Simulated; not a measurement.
# O2CuCa2Br2, r2SCAN +U with spin-orbit coupling: a self-consistent calculation at fixed positions

Program: an electronic-structure code (development build), plane waves with its own PAW datasets. The cell is a crystal's, with a point defect. It was generated, and needn't be a real material.

## Input

Lengths are in Å, energies in eV and positions fractional. Keys for the starting density, mixing and convergence are left out.

```yaml
crystal:
  lattice:
    - [-0.094122, 3.958877, -0.029699]
    - [3.832868, -0.094122, 0.089547]
    - [1.669897, 1.998536, -8.474523]
  atoms:
    - { symbol: O, position: [0.953025, 0.943349, 0.010572] }
    - { symbol: Cu, position: [0.433056, 0.997571, 0.991981], spin: 1, spin_axis: [-0.02377, 0.99969, -0.0075] }
    - { symbol: O, position: [0.933449, 0.483408, 0.008169] }
    - { symbol: Ca, position: [0.408607, 0.443243, 0.167208] }
    - { symbol: Ca, position: [0.655668, 0.613228, 0.803462] }
    - { symbol: Br, position: [0.1829, 0.145445, 0.663263] }
    - { symbol: Br, position: [0.805747, 0.858799, 0.349542] }
kpoints:
  mp_grid: { grid: [5, 5, 2], shift: [0.5, 0.5, 0.0] }
magnetization:
  noncollinear: true
  spin_orbit: true
scf:
  occupations: { method: fermi_dirac, width: 0.0966 }
hamiltonian:
  pseudopotentials: { kind: paw_fr }
  xc: r2scan
  hubbard:
    projectors: all-electron-ortho-atomic
    sites: [{ species: Cu, l: d, u_eff: 5.62 }]
basis:
  ecutwfc: 500
```

## Result

- Free energy: -16989.1020 eV per cell, -2427.0146 eV per atom (its zero depends on the PAW datasets)
- Energy extrapolated to zero smearing: -16989.0942 eV per cell
- Valence electrons: 65
- k-points at the start of the run: 50
- Spin: spinor wavefunctions, with every site's spin moment under 0.01 μB

Electrons near each atom are the smooth valence density's integral over a sphere (radii in Å: O 0.95, Cu 1.40, Ca 1.40, Br 1.40). The spheres may overlap, only waves up to 11 Å⁻¹ are summed, and the values aren't ionic charges.

| Atom | Electrons |
|---|---|
| O 1 | 5.55 |
| Cu 2 | 19.01 |
| O 3 | 5.57 |
| Ca 4 | 8.62 |
| Ca 5 | 8.57 |
| Br 6 | 6.17 |
| Br 7 | 6.13 |

Eigenvalues of the Hubbard occupation matrices (spin and orbital together):

- Cu 2 3d: 0.94 0.94 0.99 0.99 0.99 0.99 0.99 0.99 0.99 0.99

Long-wave Fourier components of the smooth valence density, as its integral over the cell times exp(-iG·r), in electrons:

| h k l | d, Å | Re | Im |
|---|---|---|---|
| 0 0 1 | 8.497 | 30.3 | 1.15 |
| 0 0 2 | 4.248 | 14.1 | -0.90 |
| 1 0 1 | 3.864 | -12.3 | -2.91 |
| 1 0 0 | 3.841 | -11.3 | -0.90 |
| 0 1 0 | 3.771 | 9.48 | 3.36 |
| 0 1 1 | 3.696 | 7.35 | 2.92 |
| 1 0 2 | 3.264 | -11.7 | -4.97 |
| 0 1 -1 | 3.241 | 9.19 | 0.06 |
| 1 0 -1 | 3.222 | -8.27 | -3.35 |
| 0 1 2 | 3.105 | 10.6 | 3.26 |
| 0 0 3 | 2.832 | 17.4 | -2.78 |
| 1 -1 0 | 2.818 | 2.29 | -7.15 |
| 1 -1 1 | 2.711 | -7.43 | -7.25 |
| 1 1 1 | 2.687 | 1.60 | -9.07 |

This state isn't known to be the ground state.
